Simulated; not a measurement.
# MnCuLi2S4, r2SCAN: a self-consistent calculation at fixed positions

Program: an electronic-structure code (development build), plane waves with its own PAW datasets. The cell is a known structure type with other elements put in, at an estimated volume. It was generated, and needn't be a real material.

## Input

Lengths are in Å, energies in eV and positions fractional. Keys for the starting density, mixing and convergence are left out.

```yaml
crystal:
  lattice:
    - [4.23104728, 4.29440832, 0.0]
    - [4.23104728, -4.29440832, 0.0]
    - [4.2375201, 0.0, -4.26274584]
  atoms:
    - { symbol: Mn, position: [0.0054, 0.9946, 0.5] }
    - { symbol: Cu, position: [0.25505, 0.74495, 0.0] }
    - { symbol: Li, position: [0.7966, 0.2034, 0.0] }
    - { symbol: Li, position: [0.5373, 0.4627, 0.5] }
    - { symbol: S, position: [0.6156, 0.8502, 0.9741] }
    - { symbol: S, position: [0.1498, 0.3844, 0.0259] }
    - { symbol: S, position: [0.3335, 0.0803, 0.5618] }
    - { symbol: S, position: [0.9197, 0.6665, 0.4382] }
kpoints:
  mp_grid: { grid: [4, 4, 4], shift: [0.0, 0.0, 0.0] }
magnetization:
  spin_polarized: true
scf:
  occupations: { method: fermi_dirac, width: 0.1038 }
hamiltonian:
  pseudopotentials: { kind: paw }
  xc: r2scan
basis:
  ecutwfc: 500
```

## Result

- Free energy: -14574.7248 eV per cell, -1821.8406 eV per atom (its zero depends on the PAW datasets)
- Energy extrapolated to zero smearing: -14574.6715 eV per cell
- Valence electrons: 64
- k-points at the start of the run: 24
- Spin: collinear
- Total spin moment of the cell: about 2.1 μB

Electrons near each atom are the smooth valence density's integral over a sphere (radii in Å: Mn 1.40, Cu 1.40, Li 1.40, S 1.32). The spheres may overlap, only waves up to 11 Å⁻¹ are summed, and the values aren't ionic charges. The spin moments are the program's own, from other spheres that don't overlap.

| Atom | Electrons | Spin moment, μB |
|---|---|---|
| Mn 1 | 14.46 | 3.31 |
| Cu 2 | 19.16 | -0.44 |
| Li 3 | 2.54 | 0.00 |
| Li 4 | 2.76 | 0.00 |
| S 5 | 5.40 | -0.18 |
| S 6 | 5.40 | -0.18 |
| S 7 | 5.41 | -0.18 |
| S 8 | 5.41 | -0.18 |

Long-wave Fourier components of the smooth valence density, as its integral over the cell times exp(-iG·r), in electrons:

| h k l | d, Å | Re | Im |
|---|---|---|---|
| 0 1 1 | 4.924 | -11.3 | 17.2 |
| 1 0 1 | 4.924 | -11.3 | -17.2 |
| 0 1 0 | 4.919 | 11.5 | 17.0 |
| 1 0 0 | 4.919 | 11.5 | -17.0 |
| 1 -1 0 | 4.294 | -3.41 | 0.39 |
| 0 0 1 | 4.263 | 4.75 | 0.00 |
| 1 1 1 | 4.231 | 4.72 | 0.00 |
| 1 -1 1 | 3.025 | -27.4 | 13.7 |
| 1 -1 -1 | 3.025 | -27.4 | 13.7 |
| 0 2 1 | 3.014 | -28.5 | 6.72 |
| 2 0 1 | 3.014 | -28.5 | -6.72 |
| 1 1 2 | 3.005 | 18.7 | 0.00 |
| 1 1 0 | 3.001 | 18.7 | 0.00 |
| 1 -2 -1 | 2.585 | -7.72 | 10.9 |

This state isn't known to be the ground state.
